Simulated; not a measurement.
# Si2Er, r2SCANh: a self-consistent calculation at fixed positions

Program: an electronic-structure code (development build), plane waves with its own PAW datasets. The cell is a known structure type with other elements put in, then strained and with its atoms displaced. It was generated, and needn't be a real material.

## Input

Lengths are in Å, energies in eV and positions fractional. Keys for the starting density, mixing and convergence are left out.

```yaml
crystal:
  lattice:
    - [3.889604, -0.002476, 0.014208]
    - [-1.946947, 3.372786, -0.01142]
    - [0.015312, -0.005372, 4.196019]
  atoms:
    - { symbol: Si, position: [0.348277, 0.676371, 0.486951] }
    - { symbol: Si, position: [0.66484, 0.333831, 0.490717] }
    - { symbol: Er, position: [0.000968, 0.016188, 0.005747] }
kpoints:
  mp_grid: { grid: [3, 3, 3], shift: [0, 0, 0] }
magnetization:
  spin_polarized: false
scf:
  occupations: { method: fermi_dirac }
hamiltonian:
  pseudopotentials: { kind: paw }
  xc: r2scanh
basis:
  ecutwfc: 500
```

## Result

The hybrid ran on the mesh above. Its free energy and density were then corrected to a 5×5×4 mesh, by adding the change that an r2SCAN run showed between the two meshes.

- Free energy: -13373.6374 eV per cell, -4457.8791 eV per atom (its zero depends on the PAW datasets)
- Valence electrons: 30
- k-points at the start of the run: 14
- Spin: not polarised

Electrons near each atom are the smooth valence density's integral over a sphere (radii in Å: Si 1.40, Er 1.40). The spheres may overlap, only waves up to 11 Å⁻¹ are summed, and the values aren't ionic charges.

| Atom | Electrons |
|---|---|
| Si 1 | 3.83 |
| Si 2 | 3.83 |
| Er 3 | 20.08 |

Long-wave Fourier components of the smooth valence density, as its integral over the cell times exp(-iG·r), in electrons:

| h k l | d, Å | Re | Im |
|---|---|---|---|
| 0 0 1 | 4.196 | 13.2 | -0.94 |
| 0 1 0 | 3.372 | 14.1 | -1.55 |
| 1 -1 0 | 3.371 | 14.1 | 1.51 |
| 1 0 0 | 3.367 | 14.0 | -0.02 |
| 1 -1 1 | 2.638 | 13.9 | 0.83 |
| 1 0 1 | 2.633 | 14.0 | -0.54 |
| 0 1 -1 | 2.631 | 13.9 | -0.93 |
| 0 1 1 | 2.625 | 13.8 | -1.80 |
| 1 0 -1 | 2.620 | 14.0 | 0.31 |
| 1 -1 -1 | 2.618 | 13.7 | 1.69 |
| 0 0 2 | 2.098 | 10.9 | -0.74 |
| 1 -2 0 | 1.947 | 9.66 | 1.95 |
| 1 1 0 | 1.945 | 9.77 | -1.06 |
| 2 -1 0 | 1.945 | 9.78 | 0.90 |

A later search on this cell and these settings reached a state 35 meV per atom lower, so the state above isn't the ground state.
